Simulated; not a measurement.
# IrClBa2, PBE with spin-orbit coupling: a self-consistent calculation at fixed positions

Program: an electronic-structure code (development build), plane waves with its own PAW datasets. The cell is a known structure type with other elements put in, at an estimated volume. It was generated, and needn't be a real material.

## Input

Lengths are in Å, energies in eV and positions fractional. Keys for the starting density, mixing and convergence are left out.

```yaml
crystal:
  lattice:
    - [2.28733386, 3.96177586, 0.0]
    - [-2.28733386, 3.96177586, 0.0]
    - [-2.28733386, 1.32058896, 7.47791897]
  atoms:
    - { symbol: Ir, position: [0.5, 0.0, 0.5], spin: 1, spin_axis: [-0.28842, 0.16652, 0.94291] }
    - { symbol: Cl, position: [0.0, 0.0, 0.0] }
    - { symbol: Ba, position: [0.245, 0.51, 0.735] }
    - { symbol: Ba, position: [0.755, 0.49, 0.265] }
kpoints:
  mp_grid: { grid: [5, 5, 3], shift: [0.0, 0.5, 0.0] }
magnetization:
  noncollinear: true
  spin_orbit: true
scf:
  occupations: { method: fermi_dirac }
hamiltonian:
  pseudopotentials: { kind: paw_fr }
  xc: pbe
basis:
  ecutwfc: 420
```

## Result

- Free energy: -24959.0647 eV per cell, -6239.7662 eV per atom (its zero depends on the PAW datasets)
- Energy extrapolated to zero smearing: -24959.0460 eV per cell
- Valence electrons: 44
- k-points at the start of the run: 38
- Spin: spinor wavefunctions, with every site's spin moment under 0.01 μB

Electrons near each atom are the smooth valence density's integral over a sphere (radii in Å: Ir 1.40, Cl 1.28, Ba 1.40). The spheres may overlap, only waves up to 11 Å⁻¹ are summed, and the values aren't ionic charges.

| Atom | Electrons |
|---|---|
| Ir 1 | 15.89 |
| Cl 2 | 6.23 |
| Ba 3 | 7.40 |
| Ba 4 | 7.40 |

Long-wave Fourier components of the smooth valence density, as its integral over the cell times exp(-iG·r), in electrons:

| h k l | d, Å | Re | Im |
|---|---|---|---|
| 0 0 1 | 7.478 | -11.1 | 0.00 |
| 0 1 1 | 3.901 | -7.36 | 0.00 |
| 1 0 0 | 3.901 | -7.36 | 0.00 |
| 1 1 0 | 3.901 | -7.36 | 0.00 |
| 0 0 2 | 3.739 | 7.16 | 0.00 |
| 0 1 0 | 3.736 | 7.05 | 0.00 |
| 1 0 -1 | 3.736 | 7.05 | 0.00 |
| 1 1 1 | 3.736 | 7.05 | 0.00 |
| 0 1 2 | 3.236 | 22.5 | 0.00 |
| 1 0 1 | 3.236 | 22.5 | 0.00 |
| 1 1 -1 | 3.236 | 22.5 | 0.00 |
| 0 1 -1 | 2.970 | -5.40 | 0.00 |
| 1 0 -2 | 2.970 | -5.40 | 0.00 |
| 1 1 2 | 2.970 | -5.40 | 0.00 |

This state isn't known to be the ground state.
